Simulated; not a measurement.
# CH3Cl, PBE: a self-consistent calculation at fixed positions

Program: an electronic-structure code (development build), plane waves with its own PAW datasets. The system is an isolated atom, molecule or cluster in a periodic box.

## Input

Lengths are in Å, energies in eV and positions fractional. Keys for the starting density, mixing and convergence are left out.

```yaml
crystal:
  lattice:
    - [12.021787, 0.0, 0.0]
    - [0.0, 11.954385, 0.0]
    - [0.0, 0.0, 11.984159]
  atoms:
    - { symbol: C, position: [0.494867682, 0.499346133, 0.502390222] }
    - { symbol: H, position: [0.532190361, 0.418124307, 0.520675407] }
    - { symbol: Cl, position: [0.58421997, 0.581875693, 0.417085499] }
    - { symbol: H, position: [0.485837665, 0.540928356, 0.582914501] }
    - { symbol: H, position: [0.41578003, 0.480138786, 0.456400851] }
kpoints:
  mp_grid: { grid: [1, 1, 1], shift: [0.0, 0.0, 0.0] }
magnetization:
  spin_polarized: false
scf:
  occupations: { method: fermi_dirac }
  lower_state_search: "off"
hamiltonian:
  pseudopotentials: { kind: paw }
  xc: pbe
basis:
  ecutwfc: 420
```

## Result

- Free energy: -1379.1896 eV per cell, -275.8379 eV per atom (its zero depends on the PAW datasets)
- Energy extrapolated to zero smearing: -1379.1896 eV per cell
- Valence electrons: 14
- k-points at the start of the run: 1
- Spin: not polarised

Electrons near each atom are the smooth valence density's integral over a sphere (radii in Å: C 1.06, H 0.66, Cl 1.28). The spheres may overlap, only waves up to 11 Å⁻¹ are summed, and the values aren't ionic charges.

| Atom | Electrons |
|---|---|
| C 1 | 4.44 |
| H 2 | 0.88 |
| Cl 3 | 6.33 |
| H 4 | 0.87 |
| H 5 | 0.83 |

Long-wave Fourier components of the smooth valence density, as its integral over the cell times exp(-iG·r), in electrons:

| h k l | d, Å | Re | Im |
|---|---|---|---|
| 1 0 0 | 12.022 | -12.4 | 2.97 |
| 0 0 1 | 11.984 | -12.4 | -3.02 |
| 0 1 0 | 11.954 | -12.4 | 3.02 |
| 1 0 1 | 8.487 | 12.5 | 0.00 |
| 1 0 -1 | 8.487 | 9.47 | -4.83 |
| 1 1 0 | 8.477 | 9.46 | -4.85 |
| 1 -1 0 | 8.477 | 12.6 | 0.07 |
| 0 1 1 | 8.463 | 12.5 | 0.05 |
| 0 1 -1 | 8.463 | 9.53 | -4.92 |
| 1 1 1 | 6.920 | -11.1 | 2.71 |
| 1 1 -1 | 6.920 | -6.03 | 5.10 |
| 1 -1 1 | 6.920 | -11.2 | -2.79 |
| 1 -1 -1 | 6.920 | -11.1 | 2.71 |
| 2 0 0 | 6.011 | 8.44 | -4.39 |

This state isn't known to be the ground state.
